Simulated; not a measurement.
# CoF2, a composed functional: a self-consistent calculation at fixed positions

Program: an electronic-structure code (development build), plane waves with its own PAW datasets. The cell is a known structure type with other elements put in, at an estimated volume. It was generated, and needn't be a real material.

## Input

Lengths are in Å, energies in eV and positions fractional. Keys for the starting density, mixing and convergence are left out.

```yaml
crystal:
  lattice:
    - [0.0, 2.420166, 2.420166]
    - [2.420166, 0.0, 2.420166]
    - [2.420166, 2.420166, 0.0]
  atoms:
    - { symbol: Co, position: [0.0, 0.0, 0.0], spin: 3.0 }
    - { symbol: F, position: [0.25, 0.25, 0.25] }
    - { symbol: F, position: [0.75, 0.75, 0.75] }
kpoints:
  mp_grid: { grid: [4, 4, 4], shift: [0, 0, 0] }
magnetization:
  spin_polarized: true
scf:
  occupations: { method: cold, width: 0.0332 }
hamiltonian:
  pseudopotentials: { kind: paw }
  xc: { exchange: pbesol, correlation: pbesol, exx: { coeff: 0.216 } }
basis:
  ecutwfc: 420
```

## Result

The hybrid ran on the mesh above. Its free energy and density were then corrected to a 6×6×6 mesh, by adding the change that a PBEsol run showed between the two meshes.

- Free energy: -6705.3978 eV per cell, -2235.1326 eV per atom (its zero depends on the PAW datasets)
- Valence electrons: 31
- k-points at the start of the run: 8
- Spin: collinear
- Total spin moment of the cell: about 3.0 μB

Electrons near each atom are the smooth valence density's integral over a sphere (radii in Å: Co 1.39, F 0.96). The spheres may overlap, only waves up to 11 Å⁻¹ are summed, and the values aren't ionic charges. The spin moments are the program's own, from other spheres that don't overlap.

| Atom | Electrons | Spin moment, μB |
|---|---|---|
| Co 1 | 16.35 | 2.68 |
| F 2 | 6.79 | 0.10 |
| F 3 | 6.79 | 0.10 |

Long-wave Fourier components of the smooth valence density, as the integral over the cell of the density times exp(-iG·r), in electrons:

| h k l | d, Å | Re | Im |
|---|---|---|---|
| 0 0 1 | 2.795 | 12.0 | 0.00 |
| 0 1 0 | 2.795 | 12.0 | 0.00 |
| 1 0 0 | 2.795 | 12.0 | 0.00 |
| 1 1 1 | 2.795 | 12.0 | 0.00 |
| 0 1 1 | 2.420 | 1.48 | 0.00 |
| 1 0 1 | 2.420 | 1.48 | 0.00 |
| 1 1 0 | 2.420 | 1.48 | 0.00 |
| 0 1 -1 | 1.711 | 14.9 | 0.00 |
| 1 0 -1 | 1.711 | 14.9 | 0.00 |
| 1 1 2 | 1.711 | 14.9 | 0.00 |
| 1 2 1 | 1.711 | 14.9 | 0.00 |
| 1 -1 0 | 1.711 | 14.9 | 0.00 |
| 2 1 1 | 1.711 | 14.9 | 0.00 |
| 0 1 2 | 1.459 | 6.94 | 0.00 |

This state isn't known to be the ground state. The atoms' spin moments are those before the correction to the finer mesh. A hybrid can settle in a wrong state on a partly filled d or f shell, so these values are doubtful.
